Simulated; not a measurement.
# Sm2Se8Ge2Cs2, r2SCAN: a self-consistent calculation at fixed positions

Program: an electronic-structure code (development build), plane waves with its own PAW datasets. The cell is a known structure type with other elements put in, then strained and with its atoms displaced. It was generated, and needn't be a real material.

## Input

Lengths are in Å, energies in eV and positions fractional. Keys for the starting density, mixing and convergence are left out.

```yaml
crystal:
  lattice:
    - [7.018423, 0.300619, -0.007777]
    - [0.310355, 6.930205, -0.053433]
    - [-2.913013, -0.189376, 8.620952]
  atoms:
    - { symbol: Sm, position: [0.279239, 0.320187, 0.44101] }
    - { symbol: Sm, position: [0.717629, 0.805663, 0.547808] }
    - { symbol: Se, position: [0.50179, 0.049211, 0.701348] }
    - { symbol: Se, position: [0.523218, 0.527548, 0.312952] }
    - { symbol: Se, position: [0.524873, 0.508335, 0.728666] }
    - { symbol: Se, position: [0.486509, 0.005794, 0.264307] }
    - { symbol: Ge, position: [0.305641, 0.763744, 0.682697] }
    - { symbol: Ge, position: [0.733548, 0.280567, 0.329122] }
    - { symbol: Se, position: [0.929055, 0.279115, 0.175264] }
    - { symbol: Se, position: [0.068414, 0.771941, 0.831621] }
    - { symbol: Se, position: [0.060587, 0.700346, 0.420972] }
    - { symbol: Se, position: [0.941486, 0.220057, 0.577551] }
    - { symbol: Cs, position: [0.767586, 0.77157, 0.062683] }
    - { symbol: Cs, position: [0.229085, 0.287494, 0.931572] }
kpoints:
  mp_grid: { grid: [3, 3, 2], shift: [0.5, 0.5, 0.0] }
magnetization:
  spin_polarized: false
scf:
  occupations: { method: fermi_dirac, width: 0.0874 }
  lower_state_search: standard
hamiltonian:
  pseudopotentials: { kind: paw }
  xc: r2scan
basis:
  ecutwfc: 500
```

## Result

- Free energy: -80325.3968 eV per cell, -5737.5283 eV per atom (its zero depends on the PAW datasets)
- Energy extrapolated to zero smearing: -80325.1672 eV per cell
- Valence electrons: 206
- k-points at the start of the run: 10
- Spin: not polarised

Electrons near each atom are the smooth valence density's integral over a sphere (radii in Å: Sm 1.40, Se 1.40, Ge 1.40, Cs 1.40). The spheres may overlap, only waves up to 11 Å⁻¹ are summed, and the values aren't ionic charges.

| Atom | Electrons |
|---|---|
| Sm 1 | 13.60 |
| Sm 2 | 13.59 |
| Se 3 | 15.11 |
| Se 4 | 15.36 |
| Se 5 | 15.22 |
| Se 6 | 15.04 |
| Ge 7 | 13.11 |
| Ge 8 | 13.42 |
| Se 9 | 15.18 |
| Se 10 | 15.05 |
| Se 11 | 15.09 |
| Se 12 | 15.11 |
| Cs 13 | 6.72 |
| Cs 14 | 6.71 |

Long-wave Fourier components of the smooth valence density, as the integral over the cell of the density times exp(-iG·r), in electrons:

| h k l | d, Å | Re | Im |
|---|---|---|---|
| 0 0 1 | 8.617 | -51.2 | -0.33 |
| 0 1 0 | 6.910 | -6.01 | -1.25 |
| 1 0 0 | 6.631 | -13.5 | 4.02 |
| 1 0 -1 | 6.321 | -12.2 | 0.89 |
| 0 1 -1 | 5.431 | 35.1 | -8.58 |
| 0 1 1 | 5.351 | -26.5 | 11.7 |
| 1 1 0 | 4.983 | 8.09 | 1.76 |
| 1 1 -1 | 4.876 | 6.72 | -13.1 |
| 1 -1 0 | 4.608 | -12.6 | 5.16 |
| 1 0 1 | 4.593 | 29.7 | -5.09 |
| 1 -1 -1 | 4.477 | -4.90 | -15.9 |
| 0 0 2 | 4.309 | -34.6 | 3.96 |
| 1 0 -2 | 4.293 | 25.6 | -2.78 |
| 1 1 1 | 3.909 | -11.8 | 2.57 |

This state isn't known to be the ground state. Spin polarisation was switched off, and a magnetic state may lie much lower.
